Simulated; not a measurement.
# CsKS4F14, a composed functional: a self-consistent calculation at fixed positions

Program: an electronic-structure code (development build), plane waves with its own PAW datasets. The cell is a crystal's, with a point defect. It was generated, and needn't be a real material.

## Input

Lengths are in Å, energies in eV and positions fractional. Keys for the starting density, mixing and convergence are left out.

```yaml
crystal:
  lattice:
    - [6.578946, 4.404845, -0.14543]
    - [-6.390425, 4.11301, 0.131268]
    - [-2.918821, -0.072636, 5.772647]
  atoms:
    - { symbol: Cs, position: [0.505015, 0.023504, 0.997121] }
    - { symbol: K, position: [0.010697, 0.513166, 0.005315] }
    - { symbol: S, position: [0.602059, 0.40573, 0.310641] }
    - { symbol: S, position: [0.092205, 0.902594, 0.318192] }
    - { symbol: S, position: [0.90228, 0.08702, 0.678209] }
    - { symbol: S, position: [0.41327, 0.596056, 0.695121] }
    - { symbol: F, position: [0.753371, 0.21966, 0.320676] }
    - { symbol: F, position: [0.263006, 0.702695, 0.342697] }
    - { symbol: F, position: [0.721358, 0.27667, 0.682971] }
    - { symbol: F, position: [0.198624, 0.760573, 0.657544] }
    - { symbol: F, position: [0.595901, 0.433172, 0.960428] }
    - { symbol: F, position: [0.082478, 0.903086, 0.945855] }
    - { symbol: F, position: [0.925062, 0.079502, 0.064054] }
    - { symbol: F, position: [0.416388, 0.575298, 0.057173] }
    - { symbol: F, position: [0.339607, 0.1392, 0.276457] }
    - { symbol: F, position: [0.849237, 0.635187, 0.308021] }
    - { symbol: F, position: [0.143695, 0.336307, 0.725461] }
    - { symbol: F, position: [0.641757, 0.848279, 0.721831] }
    - { symbol: F, position: [0.444365, 0.46292, 0.491307] }
    - { symbol: F, position: [0.934467, 0.942121, 0.504997] }
kpoints:
  mp_grid: { grid: [3, 3, 3], shift: [0.5, 0.0, 0.0] }
magnetization:
  spin_polarized: false
scf:
  occupations: { method: fermi_dirac }
  lower_state_search: "off"
hamiltonian:
  pseudopotentials: { kind: paw }
  xc: { exchange: r2scan, correlation: pbe }
basis:
  ecutwfc: 500
```

## Result

- Free energy: -22168.6391 eV per cell, -1108.4320 eV per atom (its zero depends on the PAW datasets)
- Energy extrapolated to zero smearing: -22168.5645 eV per cell
- Valence electrons: 140
- k-points at the start of the run: 14
- Spin: not polarised

Electrons near each atom are the smooth valence density's integral over a sphere (radii in Å: Cs 1.40, K 1.40, S 1.32, F 0.96). The spheres may overlap, only waves up to 11 Å⁻¹ are summed, and the values aren't ionic charges.

| Atom | Electrons |
|---|---|
| Cs 1 | 6.73 |
| K 2 | 7.80 |
| S 3 | 4.66 |
| S 4 | 4.71 |
| S 5 | 4.65 |
| S 6 | 4.67 |
| F 7 | 6.63 |
| F 8 | 6.62 |
| F 9 | 6.62 |
| F 10 | 6.63 |
| F 11 | 6.63 |
| F 12 | 6.61 |
| F 13 | 6.62 |
| F 14 | 6.62 |
| F 15 | 6.60 |
| F 16 | 6.61 |
| F 17 | 6.59 |
| F 18 | 6.60 |
| F 19 | 6.60 |
| F 20 | 6.61 |

Long-wave Fourier components of the smooth valence density, as its integral over the cell times exp(-iG·r), in electrons:

| h k l | d, Å | Re | Im |
|---|---|---|---|
| 1 0 0 | 6.959 | 1.75 | 0.66 |
| 0 1 0 | 6.707 | -2.66 | 1.19 |
| 1 -1 0 | 5.721 | 2.34 | -1.68 |
| 0 0 1 | 5.709 | 0.19 | -0.92 |
| 1 -1 -1 | 5.550 | 18.3 | -1.29 |
| 1 0 -1 | 5.208 | 0.47 | -1.22 |
| 0 1 1 | 5.089 | -2.05 | -1.65 |
| 1 1 0 | 4.256 | 36.6 | 10.7 |
| 1 0 1 | 3.899 | -0.10 | 0.73 |
| 0 1 -1 | 3.857 | -0.03 | -3.53 |
| 2 -1 -1 | 3.846 | -2.77 | 1.22 |
| 1 -2 -1 | 3.713 | 0.63 | 0.32 |
| 2 -1 0 | 3.532 | -1.03 | -2.04 |
| 2 0 0 | 3.479 | 4.80 | 1.23 |

This state isn't known to be the ground state.
